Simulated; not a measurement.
# O10Mo2V2, PBE: a self-consistent calculation at fixed positions

Program: an electronic-structure code (development build), plane waves with its own PAW datasets. The cell matches entry 1535988 of the Crystallography Open Database, at 1.043 times its volume per atom.

## Input

Lengths are in Å, energies in eV and positions fractional. Keys for the starting density, mixing and convergence are left out.

```yaml
crystal:
  lattice:
    - [6.70074613, 0.0, 0.0]
    - [0.0, 6.70074613, 0.0]
    - [0.0, 0.0, 4.32458639]
  symmetry: { detect: false, time_reversal: true }
  atoms:
    - { symbol: O, position: [0.25, 0.25, 0.2327] }
    - { symbol: O, position: [0.75, 0.75, 0.7673] }
    - { symbol: O, position: [0.7034, 0.4623, 0.2597] }
    - { symbol: O, position: [0.0377, 0.7034, 0.2597] }
    - { symbol: O, position: [0.7966, 0.0377, 0.2597] }
    - { symbol: O, position: [0.4623, 0.7966, 0.2597] }
    - { symbol: O, position: [0.2966, 0.5377, 0.7403] }
    - { symbol: O, position: [0.9623, 0.2966, 0.7403] }
    - { symbol: O, position: [0.2034, 0.9623, 0.7403] }
    - { symbol: O, position: [0.5377, 0.2034, 0.7403] }
    - { symbol: Mo, position: [0.25, 0.75, 0.5], spin: 2.0 }
    - { symbol: Mo, position: [0.75, 0.25, 0.5], spin: 2.0 }
    - { symbol: V, position: [0.25, 0.25, 0.8395], spin: 2.0 }
    - { symbol: V, position: [0.75, 0.75, 0.1605], spin: 2.0 }
kpoints:
  mp_grid: { grid: [3, 3, 4], shift: [0.5, 0.5, 0.0] }
magnetization:
  spin_polarized: true
scf:
  occupations: { method: gaussian, width: 0.0131 }
  lower_state_search: standard
hamiltonian:
  pseudopotentials: { kind: paw }
  xc: pbe
basis:
  ecutwfc: 420
```

## Result

- Free energy: -21416.0385 eV per cell, -1529.7170 eV per atom (its zero depends on the PAW datasets)
- Energy extrapolated to zero smearing: -21416.0385 eV per cell
- Valence electrons: 114
- k-points at the start of the run: 19
- Spin: collinear
- Total spin moment of the cell: about 0.0 μB

Electrons near each atom are the smooth valence density's integral over a sphere (radii in Å: O 0.95, Mo 1.40, V 1.40). The spheres may overlap, only waves up to 11 Å⁻¹ are summed, and the values aren't ionic charges. The spin moments are the program's own, from other spheres that don't overlap.

| Atom | Electrons | Spin moment, μB |
|---|---|---|
| O 1 | 5.59 | -0.09 |
| O 2 | 5.59 | 0.09 |
| O 3 | 5.73 | 0.01 |
| O 4 | 5.73 | 0.01 |
| O 5 | 5.73 | 0.01 |
| O 6 | 5.73 | 0.01 |
| O 7 | 5.73 | -0.01 |
| O 8 | 5.73 | -0.01 |
| O 9 | 5.73 | -0.01 |
| O 10 | 5.73 | -0.01 |
| Mo 11 | 14.12 | 0.00 |
| Mo 12 | 14.12 | 0.00 |
| V 13 | 13.09 | 0.62 |
| V 14 | 13.09 | -0.62 |

Long-wave Fourier components of the smooth valence density, as its integral over the cell times exp(-iG·r), in electrons:

| h k l | d, Å | Re | Im |
|---|---|---|---|
| 1 1 0 | 4.738 | -0.95 | 0.00 |
| 1 -1 0 | 4.738 | 0.95 | 0.00 |
| 0 0 1 | 4.325 | -10.4 | 0.00 |
| 0 1 1 | 3.634 | 19.9 | 0.00 |
| 0 1 -1 | 3.634 | -19.9 | 0.00 |
| 1 0 1 | 3.634 | 19.9 | 0.00 |
| 1 0 -1 | 3.634 | -19.9 | 0.00 |
| 0 2 0 | 3.350 | -42.3 | 0.00 |
| 2 0 0 | 3.350 | -42.3 | 0.00 |
| 1 1 1 | 3.194 | -26.6 | 0.00 |
| 1 1 -1 | 3.194 | -26.6 | 0.00 |
| 1 -1 1 | 3.194 | 26.6 | 0.00 |
| 1 -1 -1 | 3.194 | 26.6 | 0.00 |
| 0 2 1 | 2.648 | 4.09 | 0.00 |

This state isn't known to be the ground state.
